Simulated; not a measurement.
# Br8Rb2Gd2, a composed functional: a self-consistent calculation at fixed positions

Program: an electronic-structure code (development build), plane waves with its own PAW datasets. The cell is a known structure type with other elements put in, at an estimated volume. It was generated, and needn't be a real material.

## Input

Lengths are in Å, energies in eV and positions fractional. Keys for the starting density, mixing and convergence are left out.

```yaml
crystal:
  lattice:
    - [6.81768, 0.0, 0.0]
    - [0.0, 6.81768, 0.0]
    - [0.0, 0.0, 8.946484]
  atoms:
    - { symbol: Br, position: [0.60675, 0.10675, 0.29696] }
    - { symbol: Br, position: [0.39325, 0.60675, 0.29696] }
    - { symbol: Br, position: [0.89325, 0.39325, 0.29696] }
    - { symbol: Br, position: [0.10675, 0.89325, 0.29696] }
    - { symbol: Br, position: [0.60675, 0.39325, 0.70304] }
    - { symbol: Br, position: [0.39325, 0.89325, 0.70304] }
    - { symbol: Br, position: [0.89325, 0.10675, 0.70304] }
    - { symbol: Br, position: [0.10675, 0.60675, 0.70304] }
    - { symbol: Rb, position: [0.25, 0.25, 0.0] }
    - { symbol: Rb, position: [0.75, 0.75, 0.0] }
    - { symbol: Gd, position: [0.25, 0.25, 0.5] }
    - { symbol: Gd, position: [0.75, 0.75, 0.5] }
kpoints:
  mp_grid: { grid: [3, 3, 2], shift: [0.5, 0.5, 0.5] }
magnetization:
  spin_polarized: false
scf:
  occupations: { method: fermi_dirac }
  lower_state_search: "off"
hamiltonian:
  pseudopotentials: { kind: paw }
  xc:
    exchange: { pbe: { weight: 1.0, kappa: 0.852, mu: 0.2482 } }
    correlation: lda
basis:
  ecutwfc: 420
```

## Result

- Free energy: -48250.8199 eV per cell, -4020.9017 eV per atom (its zero depends on the PAW datasets)
- Energy extrapolated to zero smearing: -48250.2980 eV per cell
- Valence electrons: 110
- k-points at the start of the run: 3
- Spin: not polarised

Electrons near each atom are the smooth valence density's integral over a sphere (radii in Å: Br 1.40, Rb 1.40, Gd 1.40). The spheres may overlap, only waves up to 11 Å⁻¹ are summed, and the values aren't ionic charges.

| Atom | Electrons |
|---|---|
| Br 1 | 6.12 |
| Br 2 | 6.12 |
| Br 3 | 6.12 |
| Br 4 | 6.12 |
| Br 5 | 6.12 |
| Br 6 | 6.12 |
| Br 7 | 6.12 |
| Br 8 | 6.12 |
| Rb 9 | 7.43 |
| Rb 10 | 7.43 |
| Gd 11 | 15.64 |
| Gd 12 | 15.64 |

Long-wave Fourier components of the smooth valence density, as its integral over the cell times exp(-iG·r), in electrons:

| h k l | d, Å | Re | Im |
|---|---|---|---|
| 0 0 1 | 8.947 | -32.1 | 0.00 |
| 1 1 0 | 4.821 | -24.9 | 0.00 |
| 1 -1 0 | 4.821 | 24.9 | 0.00 |
| 0 0 2 | 4.473 | 6.88 | 0.00 |
| 1 1 1 | 4.244 | 10.6 | 0.00 |
| 1 1 -1 | 4.244 | 10.6 | 0.00 |
| 1 -1 1 | 4.244 | -10.6 | 0.00 |
| 1 -1 -1 | 4.244 | -10.6 | 0.00 |
| 0 2 0 | 3.409 | -25.9 | 0.00 |
| 2 0 0 | 3.409 | -25.9 | 0.00 |
| 1 1 2 | 3.279 | -40.4 | 0.00 |
| 1 1 -2 | 3.279 | -40.4 | 0.00 |
| 1 -1 2 | 3.279 | 40.4 | 0.00 |
| 1 -1 -2 | 3.279 | 40.4 | 0.00 |

A later search on this cell and these settings reached a state 30 meV per atom lower, so the state above isn't the ground state.
